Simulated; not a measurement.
# Bi4MnS7, PBE: a self-consistent calculation at fixed positions

Program: an electronic-structure code (development build), plane waves with its own PAW datasets. The cell is strained, with displaced atoms. It was generated, and needn't be a real material.

## Input

Lengths are in Å, energies in eV and positions fractional. Keys for the starting density, mixing and convergence are left out.

```yaml
crystal:
  lattice:
    - [-0.026292, 3.884824, 0.028506]
    - [6.303916, -1.985181, -0.16389]
    - [3.200258, -0.102106, -11.599405]
  atoms:
    - { symbol: Bi, position: [0.14828, 0.244456, 0.09041] }
    - { symbol: Bi, position: [0.843003, 0.766927, 0.913847] }
    - { symbol: Bi, position: [0.35908, 0.615285, 0.347844] }
    - { symbol: Bi, position: [0.639363, 0.281727, 0.647469] }
    - { symbol: Mn, position: [0.029219, 0.063977, 0.48499] }
    - { symbol: S, position: [0.959396, 0.920633, 0.27579] }
    - { symbol: S, position: [0.037492, 0.016309, 0.714883] }
    - { symbol: S, position: [0.266336, 0.540833, 0.867594] }
    - { symbol: S, position: [0.727138, 0.467249, 0.158946] }
    - { symbol: S, position: [0.350332, 0.676182, 0.551958] }
    - { symbol: S, position: [0.55234, 0.257244, 0.479075] }
    - { symbol: S, position: [0.490212, 0.993479, 0.978491] }
kpoints:
  mp_grid: { grid: [5, 3, 2], shift: [0.5, 0.0, 0.0] }
magnetization:
  spin_polarized: false
scf:
  occupations: { method: fermi_dirac }
  lower_state_search: "off"
hamiltonian:
  pseudopotentials: { kind: paw }
  xc: pbe
basis:
  ecutwfc: 420
```

## Result

- Free energy: -59796.2802 eV per cell, -4983.0234 eV per atom (its zero depends on the PAW datasets)
- Energy extrapolated to zero smearing: -59796.1604 eV per cell
- Valence electrons: 117
- k-points at the start of the run: 16
- Spin: not polarised

Electrons near each atom are the smooth valence density's integral over a sphere (radii in Å: Bi 1.40, Mn 1.40, S 1.32). The spheres may overlap, only waves up to 11 Å⁻¹ are summed, and the values aren't ionic charges.

| Atom | Electrons |
|---|---|
| Bi 1 | 12.74 |
| Bi 2 | 12.90 |
| Bi 3 | 12.72 |
| Bi 4 | 13.15 |
| Mn 5 | 14.44 |
| S 6 | 5.35 |
| S 7 | 5.51 |
| S 8 | 5.38 |
| S 9 | 5.28 |
| S 10 | 5.19 |
| S 11 | 6.03 |
| S 12 | 5.30 |

Long-wave Fourier components of the smooth valence density, as its integral over the cell times exp(-iG·r), in electrons:

| h k l | d, Å | Re | Im |
|---|---|---|---|
| 0 0 1 | 11.519 | -7.62 | -0.71 |
| 0 1 1 | 6.112 | -2.52 | 14.7 |
| 0 1 0 | 6.024 | 4.49 | -7.41 |
| 0 0 2 | 5.760 | 18.3 | 1.50 |
| 0 1 2 | 4.935 | -23.3 | -7.54 |
| 0 1 -1 | 4.800 | -6.13 | 2.99 |
| 0 0 3 | 3.840 | 0.71 | 2.77 |
| 0 1 3 | 3.768 | -26.6 | 2.26 |
| 1 -1 0 | 3.707 | 21.1 | 3.95 |
| 1 0 0 | 3.687 | 7.22 | -3.80 |
| 0 1 -2 | 3.668 | 41.6 | -4.06 |
| 1 -1 -1 | 3.639 | -8.23 | 4.64 |
| 1 0 1 | 3.591 | -6.98 | 1.31 |
| 1 0 -1 | 3.438 | 15.7 | 4.97 |

This state isn't known to be the ground state.
